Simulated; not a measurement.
# Pa4, a composed functional: a self-consistent calculation at fixed positions

Program: an electronic-structure code (development build), plane waves with its own PAW datasets. The cell is a known structure type with other elements put in, at an estimated volume. It was generated, and needn't be a real material.

## Input

Lengths are in Å, energies in eV and positions fractional. Keys for the starting density, mixing and convergence are left out.

```yaml
crystal:
  lattice:
    - [1.686306, 2.920766, 0.0]
    - [-1.686306, 2.920766, 0.0]
    - [0.0, 0.0, 10.921673]
  atoms:
    - { symbol: Pa, position: [0.0, 0.0, 0.0] }
    - { symbol: Pa, position: [0.0, 0.0, 0.5] }
    - { symbol: Pa, position: [0.33333, 0.33334, 0.75] }
    - { symbol: Pa, position: [0.66666, 0.66667, 0.25] }
kpoints:
  mp_grid: { grid: [4, 4, 1], shift: [0, 0, 0] }
magnetization:
  spin_polarized: false
scf:
  occupations: { method: fermi_dirac }
hamiltonian:
  pseudopotentials: { kind: paw }
  xc:
    exchange: pbe
    correlation: pbe
    exx: { coeff: 0.176, omega: 0.331 }
basis:
  ecutwfc: 420
```

## Result

The hybrid ran on the mesh above. Its free energy and density were then corrected to a 6×6×2 mesh, by adding the change that a PBE run showed between the two meshes.

- Free energy: -54593.1856 eV per cell, -13648.2964 eV per atom (its zero depends on the PAW datasets)
- Valence electrons: 52
- k-points at the start of the run: 4
- Spin: not polarised

Electrons near each atom are the smooth valence density's integral over a sphere (radii in Å: Pa 1.40). The spheres may overlap, only waves up to 11 Å⁻¹ are summed, and the values aren't ionic charges.

| Atom | Electrons |
|---|---|
| Pa 1 | 9.82 |
| Pa 2 | 9.82 |
| Pa 3 | 9.81 |
| Pa 4 | 9.81 |

Long-wave Fourier components of the smooth valence density, as its integral over the cell times exp(-iG·r), in electrons:

| h k l | d, Å | Re | Im |
|---|---|---|---|
| 0 1 0 | 2.921 | 4.40 | 0.00 |
| 1 0 0 | 2.921 | 4.40 | 0.00 |
| 1 1 0 | 2.921 | 4.40 | 0.00 |
| 0 1 1 | 2.822 | 7.04 | 0.00 |
| 0 1 -1 | 2.822 | -7.04 | 0.00 |
| 1 1 1 | 2.822 | -7.04 | 0.00 |
| 1 1 -1 | 2.822 | 7.04 | 0.00 |
| 1 0 1 | 2.822 | 7.04 | 0.00 |
| 1 0 -1 | 2.822 | -7.04 | 0.00 |
| 0 0 4 | 2.730 | 15.0 | 0.00 |
| 0 1 2 | 2.575 | 9.85 | 0.00 |
| 0 1 -2 | 2.575 | 9.85 | 0.00 |
| 1 0 2 | 2.575 | 9.85 | 0.00 |
| 1 0 -2 | 2.575 | 9.85 | 0.00 |

This state isn't known to be the ground state.
